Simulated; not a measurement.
# Cu5Sr, PBE +U: a self-consistent calculation at fixed positions

Program: an electronic-structure code (development build), plane waves with its own PAW datasets. The cell matches entry 1524108 of the Crystallography Open Database, at 0.988 times its volume per atom.

## Input

Lengths are in Å, energies in eV and positions fractional. Keys for the starting density, mixing and convergence are left out.

```yaml
crystal:
  lattice:
    - [5.240005, 0.0, 0.0]
    - [-2.620002, 4.537978, 0.0]
    - [0.0, 0.0, 4.041806]
  atoms:
    - { symbol: Cu, position: [0.3333, 0.6667, 0.0] }
    - { symbol: Cu, position: [0.6666, 0.3333, 0.0] }
    - { symbol: Sr, position: [0.0, 0.0, 0.0] }
    - { symbol: Cu, position: [0.5, 0.0, 0.5] }
    - { symbol: Cu, position: [0.5, 0.5, 0.5] }
    - { symbol: Cu, position: [0.0, 0.5, 0.5] }
kpoints:
  mp_grid: { grid: [4, 4, 5], shift: [0.0, 0.0, 0.0] }
magnetization:
  spin_polarized: false
scf:
  occupations: { method: tetrahedron }
  lower_state_search: "off"
hamiltonian:
  pseudopotentials: { kind: paw }
  xc: pbe
  hubbard:
    projectors: all-electron-ortho-atomic
    sites: [{ species: Cu, l: d, u: 6.58, j: 0.52 }]
basis:
  ecutwfc: 420
```

## Result

- Free energy: -36668.3651 eV per cell, -6111.3942 eV per atom (its zero depends on the PAW datasets)
- Valence electrons: 105
- k-points at the start of the run: 21
- Spin: not polarised

Electrons near each atom are the smooth valence density's integral over a sphere (radii in Å: Cu 1.40, Sr 1.40). The spheres may overlap, only waves up to 11 Å⁻¹ are summed, and the values aren't ionic charges.

| Atom | Electrons |
|---|---|
| Cu 1 | 18.59 |
| Cu 2 | 18.59 |
| Sr 3 | 8.16 |
| Cu 4 | 18.59 |
| Cu 5 | 18.59 |
| Cu 6 | 18.59 |

Eigenvalues of the Hubbard occupation matrices (for one spin):

- Cu 1 3d: 0.99 0.99 0.99 0.99 0.99
- Cu 2 3d: 0.99 0.99 0.99 0.99 0.99
- Cu 4 3d: 0.98 0.99 0.99 0.99 0.99
- Cu 5 3d: 0.98 0.99 0.99 0.99 0.99
- Cu 6 3d: 0.98 0.99 0.99 0.99 0.99

Long-wave Fourier components of the smooth valence density, as its integral over the cell times exp(-iG·r), in electrons:

| h k l | d, Å | Re | Im |
|---|---|---|---|
| 0 1 0 | 4.538 | -26.9 | 0.00 |
| 1 -1 0 | 4.538 | -26.9 | -0.01 |
| 1 0 0 | 4.538 | -26.9 | -0.01 |
| 0 0 1 | 4.042 | -10.0 | 0.00 |
| 0 1 1 | 3.018 | 4.70 | 0.00 |
| 0 1 -1 | 3.018 | 4.70 | 0.00 |
| 1 0 1 | 3.018 | 4.70 | 0.00 |
| 1 0 -1 | 3.018 | 4.70 | 0.00 |
| 1 -1 1 | 3.018 | 4.70 | 0.00 |
| 1 -1 -1 | 3.018 | 4.70 | 0.00 |
| 1 -2 0 | 2.620 | 17.5 | 0.01 |
| 1 1 0 | 2.620 | 17.5 | 0.01 |
| 2 -1 0 | 2.620 | 17.5 | 0.02 |
| 0 2 0 | 2.269 | 28.0 | 0.00 |

This state isn't known to be the ground state.
